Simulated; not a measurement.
# Br6ClCs2, r2SCAN: a self-consistent calculation at fixed positions

Program: an electronic-structure code (development build), plane waves with its own PAW datasets. The cell is a known structure type with other elements put in, at an estimated volume. It was generated, and needn't be a real material.

## Input

Lengths are in Å, energies in eV and positions fractional. Keys for the starting density, mixing and convergence are left out.

```yaml
crystal:
  lattice:
    - [7.800262, 0.0, 0.0]
    - [-3.900131, 6.755226, 0.0]
    - [0.0, 0.0, 6.323971]
  atoms:
    - { symbol: Br, position: [0.17, 0.83, 0.25] }
    - { symbol: Br, position: [0.17, 0.34, 0.25] }
    - { symbol: Br, position: [0.66, 0.83, 0.25] }
    - { symbol: Br, position: [0.83, 0.17, 0.75] }
    - { symbol: Br, position: [0.34, 0.17, 0.75] }
    - { symbol: Br, position: [0.83, 0.66, 0.75] }
    - { symbol: Cl, position: [0.0, 0.0, 0.0] }
    - { symbol: Cs, position: [0.6667, 0.3333, 0.25] }
    - { symbol: Cs, position: [0.3333, 0.6667, 0.75] }
kpoints:
  mp_grid: { grid: [3, 3, 3], shift: [0.0, 0.0, 0.0] }
magnetization:
  spin_polarized: false
scf:
  occupations: { method: fermi_dirac }
  lower_state_search: "off"
hamiltonian:
  pseudopotentials: { kind: paw }
  xc: r2scan
basis:
  ecutwfc: 500
```

## Result

- Free energy: -29218.1352 eV per cell, -3246.4595 eV per atom (its zero depends on the PAW datasets)
- Energy extrapolated to zero smearing: -29218.0250 eV per cell
- Valence electrons: 67
- k-points at the start of the run: 10
- Spin: not polarised

Electrons near each atom are the smooth valence density's integral over a sphere (radii in Å: Br 1.40, Cl 1.28, Cs 1.40). The spheres may overlap, only waves up to 11 Å⁻¹ are summed, and the values aren't ionic charges.

| Atom | Electrons |
|---|---|
| Br 1 | 5.90 |
| Br 2 | 5.90 |
| Br 3 | 5.90 |
| Br 4 | 5.90 |
| Br 5 | 5.90 |
| Br 6 | 5.90 |
| Cl 7 | 5.86 |
| Cs 8 | 6.67 |
| Cs 9 | 6.67 |

Long-wave Fourier components of the smooth valence density, as its integral over the cell times exp(-iG·r), in electrons:

| h k l | d, Å | Re | Im |
|---|---|---|---|
| 1 0 0 | 6.755 | 4.10 | 0.00 |
| 0 1 0 | 6.755 | 4.10 | 0.00 |
| 1 -1 0 | 6.755 | 4.09 | 0.00 |
| 0 0 1 | 6.324 | 5.87 | 0.00 |
| 0 1 1 | 4.617 | 4.26 | 0.00 |
| 0 1 -1 | 4.617 | 5.41 | 0.00 |
| 1 0 1 | 4.617 | 5.41 | 0.00 |
| 1 0 -1 | 4.617 | 4.26 | 0.00 |
| 1 -1 1 | 4.617 | 4.26 | 0.00 |
| 1 -1 -1 | 4.617 | 5.41 | 0.00 |
| 1 1 0 | 3.900 | 5.00 | 0.00 |
| 2 -1 0 | 3.900 | 5.00 | 0.00 |
| 1 -2 0 | 3.900 | 5.00 | 0.00 |
| 2 0 0 | 3.378 | -10.2 | 0.00 |

This state isn't known to be the ground state.
